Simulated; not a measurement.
# Pd4Pt, BLYP: a self-consistent calculation at fixed positions

Program: an electronic-structure code (development build), plane waves with its own PAW datasets. The cell is a known structure type with other elements put in, then strained and with its atoms displaced. It was generated, and needn't be a real material.

## Input

Lengths are in Å, energies in eV and positions fractional. Keys for the starting density, mixing and convergence are left out.

```yaml
crystal:
  lattice:
    - [-2.48549, 2.526291, 2.809033]
    - [2.435964, -2.473696, 2.706912]
    - [2.553332, 2.541538, -2.756438]
  atoms:
    - { symbol: Pd, position: [0.48525, 0.49579, 0.486621] }
    - { symbol: Pd, position: [0.490096, 0.029961, 0.991512] }
    - { symbol: Pd, position: [0.987044, 0.006058, 0.492714] }
    - { symbol: Pd, position: [0.021235, 0.527699, 0.036145] }
    - { symbol: Pt, position: [0.979049, 0.994843, 0.991813] }
kpoints:
  mp_grid: { grid: [5, 5, 5], shift: [0.0, 0.5, 0.0] }
magnetization:
  spin_polarized: false
scf:
  occupations: { method: fermi_dirac }
  lower_state_search: "off"
hamiltonian:
  pseudopotentials: { kind: paw }
  xc: blyp
basis:
  ecutwfc: 420
```

## Result

- Free energy: -40488.4167 eV per cell, -8097.6833 eV per atom (its zero depends on the PAW datasets)
- Energy extrapolated to zero smearing: -40488.3644 eV per cell
- Valence electrons: 90
- k-points at the start of the run: 63
- Spin: not polarised

Electrons near each atom are the smooth valence density's integral over a sphere (radii in Å: Pd 1.40, Pt 1.40). The spheres may overlap, only waves up to 11 Å⁻¹ are summed, and the values aren't ionic charges.

| Atom | Electrons |
|---|---|
| Pd 1 | 18.15 |
| Pd 2 | 18.13 |
| Pd 3 | 18.12 |
| Pd 4 | 18.31 |
| Pt 5 | 18.88 |

Long-wave Fourier components of the smooth valence density, as its integral over the cell times exp(-iG·r), in electrons:

| h k l | d, Å | Re | Im |
|---|---|---|---|
| 1 0 0 | 3.769 | 12.6 | -1.10 |
| 1 0 -1 | 3.735 | 12.7 | 1.80 |
| 0 1 -1 | 3.693 | 12.4 | -3.80 |
| 0 1 0 | 3.664 | 12.6 | -0.63 |
| 0 0 1 | 3.603 | 12.2 | -3.34 |
| 1 -1 0 | 3.506 | 12.5 | -0.12 |
| 1 1 -1 | 2.757 | -33.2 | 3.57 |
| 1 -1 1 | 2.533 | -30.1 | -2.92 |
| 1 -1 -1 | 2.494 | -29.9 | -4.64 |
| 2 0 -1 | 2.197 | 7.38 | 0.02 |
| 1 1 0 | 2.190 | 7.74 | 6.20 |
| 1 1 -2 | 2.189 | 7.73 | 0.32 |
| 0 2 -1 | 2.139 | 6.45 | -3.03 |
| 1 0 1 | 2.117 | 6.43 | -2.07 |

This state isn't known to be the ground state.
